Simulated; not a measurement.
# Zn18O17P, r2SCAN: a self-consistent calculation at fixed positions

Program: an electronic-structure code (development build), plane waves with its own PAW datasets. The cell is a crystal's, with a point defect. It was generated, and needn't be a real material.

## Input

Lengths are in Å, energies in eV and positions fractional. Keys for the starting density, mixing and convergence are left out.

```yaml
crystal:
  lattice:
    - [9.71492791, 0.0, 0.0]
    - [-4.85746396, 8.41337437, 0.0]
    - [0.0, 0.0, 5.22986953]
  atoms:
    - { symbol: Zn, position: [0.111111111, 0.888888889, 0.0] }
    - { symbol: Zn, position: [0.111111111, 0.222222222, 0.0] }
    - { symbol: Zn, position: [0.111111111, 0.555555556, 0.0] }
    - { symbol: Zn, position: [0.444444444, 0.888888889, 0.0] }
    - { symbol: Zn, position: [0.444444444, 0.222222222, 0.0] }
    - { symbol: Zn, position: [0.444444444, 0.555555556, 0.0] }
    - { symbol: Zn, position: [0.777777778, 0.888888889, 0.0] }
    - { symbol: Zn, position: [0.777777778, 0.222222222, 0.0] }
    - { symbol: Zn, position: [0.777777778, 0.555555556, 0.0] }
    - { symbol: Zn, position: [0.222222222, 0.777777778, 0.5] }
    - { symbol: Zn, position: [0.222222222, 0.111111111, 0.5] }
    - { symbol: Zn, position: [0.222222222, 0.444444444, 0.5] }
    - { symbol: Zn, position: [0.555555556, 0.777777778, 0.5] }
    - { symbol: Zn, position: [0.555555556, 0.111111111, 0.5] }
    - { symbol: Zn, position: [0.555555556, 0.444444444, 0.5] }
    - { symbol: Zn, position: [0.888888889, 0.777777778, 0.5] }
    - { symbol: Zn, position: [0.888888889, 0.111111111, 0.5] }
    - { symbol: Zn, position: [0.888888889, 0.444444444, 0.5] }
    - { symbol: O, position: [0.111111111, 0.888888889, 0.379] }
    - { symbol: O, position: [0.111111111, 0.222222222, 0.379] }
    - { symbol: O, position: [0.111111111, 0.555555556, 0.379] }
    - { symbol: O, position: [0.444444444, 0.888888889, 0.379] }
    - { symbol: O, position: [0.444444444, 0.222222222, 0.379] }
    - { symbol: O, position: [0.444444444, 0.555555556, 0.379] }
    - { symbol: O, position: [0.777777778, 0.888888889, 0.379] }
    - { symbol: O, position: [0.777777778, 0.222222222, 0.379] }
    - { symbol: O, position: [0.777777778, 0.555555556, 0.379] }
    - { symbol: O, position: [0.222222222, 0.777777778, 0.879] }
    - { symbol: O, position: [0.222222222, 0.111111111, 0.879] }
    - { symbol: O, position: [0.222222222, 0.444444444, 0.879] }
    - { symbol: O, position: [0.555555556, 0.777777778, 0.879] }
    - { symbol: O, position: [0.555555556, 0.111111111, 0.879] }
    - { symbol: O, position: [0.555555556, 0.444444444, 0.879] }
    - { symbol: O, position: [0.888888889, 0.777777778, 0.879] }
    - { symbol: O, position: [0.888888889, 0.111111111, 0.879] }
    - { symbol: P, position: [0.888888889, 0.444444444, 0.879], spin: 1.0 }
kpoints:
  mp_grid: { grid: [2, 2, 4], shift: [0.0, 0.0, 0.5] }
magnetization:
  spin_polarized: true
scf:
  occupations: { method: fermi_dirac }
hamiltonian:
  pseudopotentials: { kind: paw }
  xc: r2scan
basis:
  ecutwfc: 500
```

## Result

- Free energy: -70294.5512 eV per cell, -1952.6264 eV per atom (its zero depends on the PAW datasets)
- Energy extrapolated to zero smearing: -70294.4457 eV per cell
- Valence electrons: 323
- k-points at the start of the run: 4
- Spin: collinear, with every site's spin moment under 0.01 μB

Electrons near each atom are the smooth valence density's integral over a sphere (radii in Å: Zn 1.40, O 0.95, P 1.39). The spheres may overlap, only waves up to 11 Å⁻¹ are summed, and the values aren't ionic charges.

| Atom | Electrons |
|---|---|
| Zn 1 | 11.82 |
| Zn 2 | 11.82 |
| Zn 3 | 12.17 |
| Zn 4 | 11.83 |
| Zn 5 | 11.82 |
| Zn 6 | 11.83 |
| Zn 7 | 11.83 |
| Zn 8 | 12.17 |
| Zn 9 | 12.17 |
| Zn 10 | 11.83 |
| Zn 11 | 11.83 |
| Zn 12 | 11.83 |
| Zn 13 | 11.83 |
| Zn 14 | 11.83 |
| Zn 15 | 11.83 |
| Zn 16 | 11.83 |
| Zn 17 | 11.83 |
| Zn 18 | 12.17 |
| O 19 | 5.76 |
| O 20 | 5.76 |
| O 21 | 5.76 |
| O 22 | 5.76 |
| O 23 | 5.76 |
| O 24 | 5.76 |
| O 25 | 5.76 |
| O 26 | 5.76 |
| O 27 | 5.76 |
| O 28 | 5.75 |
| O 29 | 5.75 |
| O 30 | 5.75 |
| O 31 | 5.76 |
| O 32 | 5.75 |
| O 33 | 5.75 |
| O 34 | 5.75 |
| O 35 | 5.75 |
| P 36 | 6.08 |

Long-wave Fourier components of the smooth valence density, as its integral over the cell times exp(-iG·r), in electrons:

| h k l | d, Å | Re | Im |
|---|---|---|---|
| 0 1 0 | 8.413 | 1.24 | 0.44 |
| 1 0 0 | 8.413 | -1.00 | -0.85 |
| 1 -1 0 | 8.413 | 1.24 | 0.44 |
| 0 0 1 | 5.230 | -1.31 | -1.18 |
| 1 -2 0 | 4.857 | -1.83 | 0.00 |
| 1 1 0 | 4.857 | 0.92 | 1.59 |
| 2 -1 0 | 4.857 | 0.92 | 1.59 |
| 0 1 1 | 4.442 | 0.88 | 1.72 |
| 0 1 -1 | 4.442 | 1.81 | -0.78 |
| 1 0 1 | 4.442 | -0.23 | -1.96 |
| 1 0 -1 | 4.442 | -1.93 | 0.10 |
| 1 -1 1 | 4.442 | 0.88 | 1.72 |
| 1 -1 -1 | 4.442 | 1.81 | -0.78 |
| 0 2 0 | 4.207 | -1.61 | -1.26 |

This state isn't known to be the ground state.
